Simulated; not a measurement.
# CdGe2Te4, a composed functional: a self-consistent calculation at fixed positions

Program: an electronic-structure code (development build), plane waves with its own PAW datasets. The cell is a known structure type with other elements put in, then strained and with its atoms displaced. It was generated, and needn't be a real material.

## Input

Lengths are in Å, energies in eV and positions fractional. Keys for the starting density, mixing and convergence are left out.

```yaml
crystal:
  lattice:
    - [-0.013376, 6.153456, -0.012648]
    - [5.935509, -0.013376, 0.016265]
    - [2.945303, 3.082298, -5.709231]
  atoms:
    - { symbol: Cd, position: [0.982272, 0.01937, 0.004446] }
    - { symbol: Ge, position: [0.752229, 0.272038, 0.507405] }
    - { symbol: Ge, position: [0.486935, 0.513544, 0.982709] }
    - { symbol: Te, position: [0.383339, 0.435573, 0.675899] }
    - { symbol: Te, position: [0.533939, 0.126463, 0.29209] }
    - { symbol: Te, position: [0.825937, 0.806981, 0.756262] }
    - { symbol: Te, position: [0.128663, 0.679106, 0.263579] }
kpoints:
  mp_grid: { grid: [4, 4, 3], shift: [0.0, 0.5, 0.5] }
magnetization:
  spin_polarized: false
scf:
  occupations: { method: fermi_dirac }
  lower_state_search: "off"
hamiltonian:
  pseudopotentials: { kind: paw }
  xc: { exchange: r2scan, correlation: pbe }
basis:
  ecutwfc: 500
```

## Result

- Free energy: -44848.4914 eV per cell, -6406.9273 eV per atom (its zero depends on the PAW datasets)
- Energy extrapolated to zero smearing: -44848.4568 eV per cell
- Valence electrons: 112
- k-points at the start of the run: 24
- Spin: not polarised

Electrons near each atom are the smooth valence density's integral over a sphere (radii in Å: Cd 1.40, Ge 1.40, Te 1.40). The spheres may overlap, only waves up to 11 Å⁻¹ are summed, and the values aren't ionic charges.

| Atom | Electrons |
|---|---|
| Cd 1 | 18.74 |
| Ge 2 | 12.91 |
| Ge 3 | 13.27 |
| Te 4 | 14.19 |
| Te 5 | 14.13 |
| Te 6 | 14.40 |
| Te 7 | 14.17 |

Long-wave Fourier components of the smooth valence density, as its integral over the cell times exp(-iG·r), in electrons:

| h k l | d, Å | Re | Im |
|---|---|---|---|
| 0 0 1 | 5.711 | 7.31 | 0.45 |
| 1 0 1 | 5.427 | 1.22 | -7.76 |
| 1 0 0 | 5.408 | -2.25 | 9.20 |
| 0 1 0 | 5.279 | -0.49 | -3.32 |
| 0 1 1 | 5.255 | 5.92 | 3.82 |
| 1 -1 0 | 4.281 | 17.4 | -3.71 |
| 1 1 1 | 4.263 | 17.2 | -6.97 |
| 1 -1 1 | 3.437 | 23.1 | 44.4 |
| 1 1 0 | 3.418 | 30.5 | 34.0 |
| 1 -1 -1 | 3.414 | 44.1 | -31.2 |
| 1 1 2 | 3.414 | 41.0 | -38.1 |
| 1 0 2 | 3.244 | 1.20 | 10.8 |
| 1 0 -1 | 3.232 | 17.8 | -4.84 |
| 0 1 -1 | 3.213 | 11.6 | 20.9 |

This state isn't known to be the ground state.
